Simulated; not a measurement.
# Ni4Li2Sn2, r2SCAN: a self-consistent calculation at fixed positions

Program: an electronic-structure code (development build), plane waves with its own PAW datasets. The cell is strained, with displaced atoms. It was generated, and needn't be a real material.

## Input

Lengths are in Å, energies in eV and positions fractional. Keys for the starting density, mixing and convergence are left out.

```yaml
crystal:
  lattice:
    - [-2.979811, -0.029612, 2.958065]
    - [2.974054, 0.018971, 2.952308]
    - [0.048583, 5.916166, -0.01064]
  atoms:
    - { symbol: Ni, position: [0.963994, 0.523744, 0.287119] }
    - { symbol: Ni, position: [0.524492, 0.995359, 0.733448] }
    - { symbol: Ni, position: [0.98701, 0.539719, 0.794282] }
    - { symbol: Ni, position: [0.492511, 0.968117, 0.305026] }
    - { symbol: Li, position: [0.028577, 0.959863, 0.466901] }
    - { symbol: Li, position: [0.538286, 0.416645, 0.068008] }
    - { symbol: Sn, position: [0.90702, 0.023318, 0.979803] }
    - { symbol: Sn, position: [0.526148, 0.559092, 0.541065] }
kpoints:
  mp_grid: { grid: [4, 4, 3], shift: [0.5, 0.5, 0.5] }
magnetization:
  spin_polarized: false
scf:
  occupations: { method: fermi_dirac }
  lower_state_search: "off"
hamiltonian:
  pseudopotentials: { kind: paw }
  xc: r2scan
basis:
  ecutwfc: 500
```

## Result

- Free energy: -35866.6175 eV per cell, -4483.3272 eV per atom (its zero depends on the PAW datasets)
- Energy extrapolated to zero smearing: -35866.5460 eV per cell
- Valence electrons: 106
- k-points at the start of the run: 24
- Spin: not polarised

Electrons near each atom are the smooth valence density's integral over a sphere (radii in Å: Ni 1.38, Li 1.40, Sn 1.40). The spheres may overlap, only waves up to 11 Å⁻¹ are summed, and the values aren't ionic charges.

| Atom | Electrons |
|---|---|
| Ni 1 | 17.71 |
| Ni 2 | 18.27 |
| Ni 3 | 17.90 |
| Ni 4 | 17.94 |
| Li 5 | 3.60 |
| Li 6 | 3.37 |
| Sn 7 | 12.74 |
| Sn 8 | 12.95 |

Long-wave Fourier components of the smooth valence density, as its integral over the cell times exp(-iG·r), in electrons:

| h k l | d, Å | Re | Im |
|---|---|---|---|
| 0 0 1 | 5.915 | -6.54 | 3.65 |
| 1 0 0 | 4.198 | -1.80 | 14.0 |
| 0 1 0 | 4.190 | 1.19 | 11.4 |
| 1 0 -1 | 3.447 | 21.3 | 5.35 |
| 0 1 1 | 3.434 | 6.61 | -5.70 |
| 0 1 -1 | 3.405 | 6.62 | -7.28 |
| 1 0 1 | 3.401 | 17.7 | 2.49 |
| 1 -1 0 | 2.977 | -35.4 | 0.14 |
| 0 0 2 | 2.958 | -29.6 | 16.6 |
| 1 1 0 | 2.955 | -35.6 | -0.48 |
| 1 -1 -1 | 2.677 | 5.84 | 1.06 |
| 1 1 -1 | 2.647 | 12.1 | 8.03 |
| 1 -1 1 | 2.642 | 0.36 | 2.95 |
| 1 1 1 | 2.640 | -1.46 | 9.31 |

This state isn't known to be the ground state.
